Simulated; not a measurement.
# Na2As4In2K4, PBE: a self-consistent calculation at fixed positions

Program: an electronic-structure code (development build), plane waves with its own PAW datasets. The cell is strained, with displaced atoms. It was generated, and needn't be a real material.

## Input

Lengths are in Å, energies in eV and positions fractional. Keys for the starting density, mixing and convergence are left out.

```yaml
crystal:
  lattice:
    - [0.027213, 0.013828, 6.902601]
    - [6.877651, 0.00419, 0.027165]
    - [3.42995, 7.780496, -3.422134]
  atoms:
    - { symbol: Na, position: [0.241253, 0.00237, 0.99921] }
    - { symbol: Na, position: [0.740959, 0.004768, 0.995127] }
    - { symbol: As, position: [0.597548, 0.622431, 0.199288] }
    - { symbol: As, position: [0.392151, 0.390226, 0.790853] }
    - { symbol: As, position: [0.902438, 0.820143, 0.794448] }
    - { symbol: As, position: [0.100701, 0.183667, 0.206175] }
    - { symbol: In, position: [0.750667, 0.497682, 0.002323] }
    - { symbol: In, position: [0.253198, 0.494804, 0.999685] }
    - { symbol: K, position: [0.827276, 0.414262, 0.644446] }
    - { symbol: K, position: [0.182202, 0.582278, 0.356181] }
    - { symbol: K, position: [0.670866, 0.071508, 0.34435] }
    - { symbol: K, position: [0.334964, 0.933932, 0.652704] }
kpoints:
  mp_grid: { grid: [3, 3, 3], shift: [0.0, 0.5, 0.5] }
magnetization:
  spin_polarized: false
scf:
  occupations: { method: fermi_dirac }
  lower_state_search: "off"
hamiltonian:
  pseudopotentials: { kind: paw }
  xc: pbe
basis:
  ecutwfc: 420
```

## Result

- Free energy: -39750.1597 eV per cell, -3312.5133 eV per atom (its zero depends on the PAW datasets)
- Energy extrapolated to zero smearing: -39750.1588 eV per cell
- Valence electrons: 140
- k-points at the start of the run: 14
- Spin: not polarised

Electrons near each atom are the smooth valence density's integral over a sphere (radii in Å: Na 1.40, As 1.40, In 1.40, K 1.40). The spheres may overlap, only waves up to 11 Å⁻¹ are summed, and the values aren't ionic charges.

| Atom | Electrons |
|---|---|
| Na 1 | 8.31 |
| Na 2 | 8.30 |
| As 3 | 13.98 |
| As 4 | 13.98 |
| As 5 | 13.96 |
| As 6 | 13.98 |
| In 7 | 11.41 |
| In 8 | 11.42 |
| K 9 | 7.83 |
| K 10 | 7.83 |
| K 11 | 7.83 |
| K 12 | 7.83 |

Long-wave Fourier components of the smooth valence density, as the integral over the cell of the density times exp(-iG·r), in electrons:

| h k l | d, Å | Re | Im |
|---|---|---|---|
| 0 0 1 | 7.785 | 37.3 | 0.34 |
| 1 0 0 | 6.319 | -0.61 | -0.99 |
| 1 0 -1 | 6.301 | -0.77 | -0.20 |
| 0 1 1 | 6.294 | -14.2 | -0.03 |
| 0 1 0 | 6.288 | -14.4 | -0.57 |
| 1 1 0 | 4.891 | -0.02 | 0.10 |
| 1 -1 -1 | 4.853 | 0.40 | 0.14 |
| 1 0 1 | 4.156 | 0.27 | 0.89 |
| 1 1 1 | 4.149 | -25.4 | -0.43 |
| 0 1 2 | 4.145 | -2.74 | 0.81 |
| 0 1 -1 | 4.141 | -0.77 | 0.10 |
| 1 0 -2 | 4.140 | -0.90 | -0.32 |
| 1 1 -1 | 4.135 | 25.7 | -0.72 |
| 1 -1 0 | 4.122 | 24.4 | 2.18 |

This state isn't known to be the ground state.
